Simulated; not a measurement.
# CrB2, PBEsol with spin-orbit coupling: a self-consistent calculation at fixed positions

Program: an electronic-structure code (development build), plane waves with its own PAW datasets. The cell is a known structure type with other elements put in, at an estimated volume. It was generated, and needn't be a real material.

## Input

Lengths are in Å, energies in eV and positions fractional. Keys for the starting density, mixing and convergence are left out.

```yaml
crystal:
  lattice:
    - [1.479597, 2.562736, 0.0]
    - [-1.479597, 2.562736, 0.0]
    - [0.0, 0.0, 3.291109]
  atoms:
    - { symbol: Cr, position: [0.0, 0.0, 0.0], spin: 3, spin_axis: [0.0, 0.0, 1.0] }
    - { symbol: B, position: [0.3333, 0.3334, 0.5] }
    - { symbol: B, position: [0.6666, 0.6667, 0.5] }
kpoints:
  mp_grid: { grid: [7, 7, 6], shift: [0.0, 0.0, 0.0] }
magnetization:
  noncollinear: true
  spin_orbit: true
scf:
  occupations: { method: fermi_dirac, width: 0.035 }
hamiltonian:
  pseudopotentials: { kind: paw_fr }
  xc: pbesol
basis:
  ecutwfc: 420
```

## Result

- Free energy: -3655.4463 eV per cell, -1218.4821 eV per atom (its zero depends on the PAW datasets)
- Energy extrapolated to zero smearing: -3655.4423 eV per cell
- Valence electrons: 20
- k-points at the start of the run: 112
- Spin: spinor wavefunctions
- Total spin moment of the cell: about (0.0, 0.0, 1.7) μB

Electrons near each atom are the smooth valence density's integral over a sphere (radii in Å: Cr 1.40, B 1.15). The spheres may overlap, only waves up to 11 Å⁻¹ are summed, and the values aren't ionic charges. The spin moments are the program's own, under a smooth weight round each atom that overlaps its neighbours', so an atom can show some of a neighbour's spin and they needn't add up to the total.

| Atom | Electrons | Spin moment (x, y, z), μB |
|---|---|---|
| Cr 1 | 13.70 | 0.00, 0.00, 1.58 |
| B 2 | 3.44 | 0.00, 0.00, 0.05 |
| B 3 | 3.44 | 0.00, 0.00, 0.05 |

Long-wave Fourier components of the smooth valence density, as its integral over the cell times exp(-iG·r), in electrons:

| h k l | d, Å | Re | Im |
|---|---|---|---|
| 0 0 1 | 3.291 | 6.75 | 0.00 |
| 0 1 0 | 2.563 | 7.26 | 0.00 |
| 1 0 0 | 2.563 | 7.26 | 0.00 |
| 1 1 0 | 2.563 | 7.26 | 0.00 |
| 0 1 1 | 2.022 | 7.20 | 0.00 |
| 0 1 -1 | 2.022 | 7.20 | 0.00 |
| 1 0 1 | 2.022 | 7.20 | 0.00 |
| 1 0 -1 | 2.022 | 7.20 | 0.00 |
| 1 1 1 | 2.022 | 7.20 | 0.00 |
| 1 1 -1 | 2.022 | 7.20 | 0.00 |
| 0 0 2 | 1.646 | 5.60 | 0.00 |
| 1 -1 0 | 1.480 | 4.40 | 0.00 |
| 1 2 0 | 1.480 | 4.40 | 0.00 |
| 2 1 0 | 1.480 | 4.40 | 0.00 |

This state isn't known to be the ground state.
